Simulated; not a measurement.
# Sc2Cu2, HSE06: a self-consistent calculation at fixed positions

Program: an electronic-structure code (development build), plane waves with its own PAW datasets. The cell is strained, with displaced atoms. It was generated, and needn't be a real material.

## Input

Lengths are in Å, energies in eV and positions fractional. Keys for the starting density, mixing and convergence are left out.

```yaml
crystal:
  lattice:
    - [6.529966, -0.084488, 0.021709]
    - [-0.042244, 3.242565, 0.109668]
    - [0.010855, 0.109668, 3.144154]
  atoms:
    - { symbol: Sc, position: [0.216243, 0.558711, 0.434553] }
    - { symbol: Sc, position: [0.748377, 0.458378, 0.568057] }
    - { symbol: Cu, position: [0.005056, 0.949405, 0.956591], spin: 1.0 }
    - { symbol: Cu, position: [0.532419, 0.896642, 0.004061], spin: 1.0 }
kpoints:
  mp_grid: { grid: [2, 3, 4], shift: [0, 0, 0] }
magnetization:
  spin_polarized: true
scf:
  occupations: { method: gaussian, width: 0.1074 }
hamiltonian:
  pseudopotentials: { kind: paw }
  xc: hse06
basis:
  ecutwfc: 420
```

## Result

The hybrid ran on the mesh above. Its free energy and density were then corrected to a 3×6×6 mesh, by adding the change that a PBE run showed between the two meshes.

- Free energy: -17520.2630 eV per cell, -4380.0657 eV per atom (its zero depends on the PAW datasets)
- Valence electrons: 60
- k-points at the start of the run: 14
- Spin: collinear, with every site's spin moment under 0.01 μB

Electrons near each atom are the smooth valence density's integral over a sphere (radii in Å: Sc 1.40, Cu 1.40). The spheres may overlap, only waves up to 11 Å⁻¹ are summed, and the values aren't ionic charges.

| Atom | Electrons |
|---|---|
| Sc 1 | 9.59 |
| Sc 2 | 9.69 |
| Cu 3 | 18.85 |
| Cu 4 | 18.66 |

Long-wave Fourier components of the smooth valence density, as its integral over the cell times exp(-iG·r), in electrons:

| h k l | d, Å | Re | Im |
|---|---|---|---|
| 1 0 0 | 6.528 | 2.27 | 3.27 |
| 2 0 0 | 3.264 | 16.3 | -9.93 |
| 0 1 0 | 3.236 | 13.8 | 14.6 |
| 0 0 1 | 3.139 | 17.4 | 3.78 |
| 1 -1 0 | 2.930 | -0.76 | 5.11 |
| 1 1 0 | 2.869 | 3.34 | -1.98 |
| 1 0 1 | 2.838 | -5.89 | 5.99 |
| 1 0 -1 | 2.820 | 3.20 | -1.32 |
| 0 1 1 | 2.335 | 30.5 | 13.9 |
| 2 -1 0 | 2.329 | 26.1 | -13.5 |
| 2 0 1 | 2.272 | 31.0 | -1.03 |
| 2 1 0 | 2.268 | 33.4 | 7.69 |
| 2 0 -1 | 2.253 | 32.1 | -6.63 |
| 1 -1 -1 | 2.207 | 1.59 | 1.85 |

This state isn't known to be the ground state.
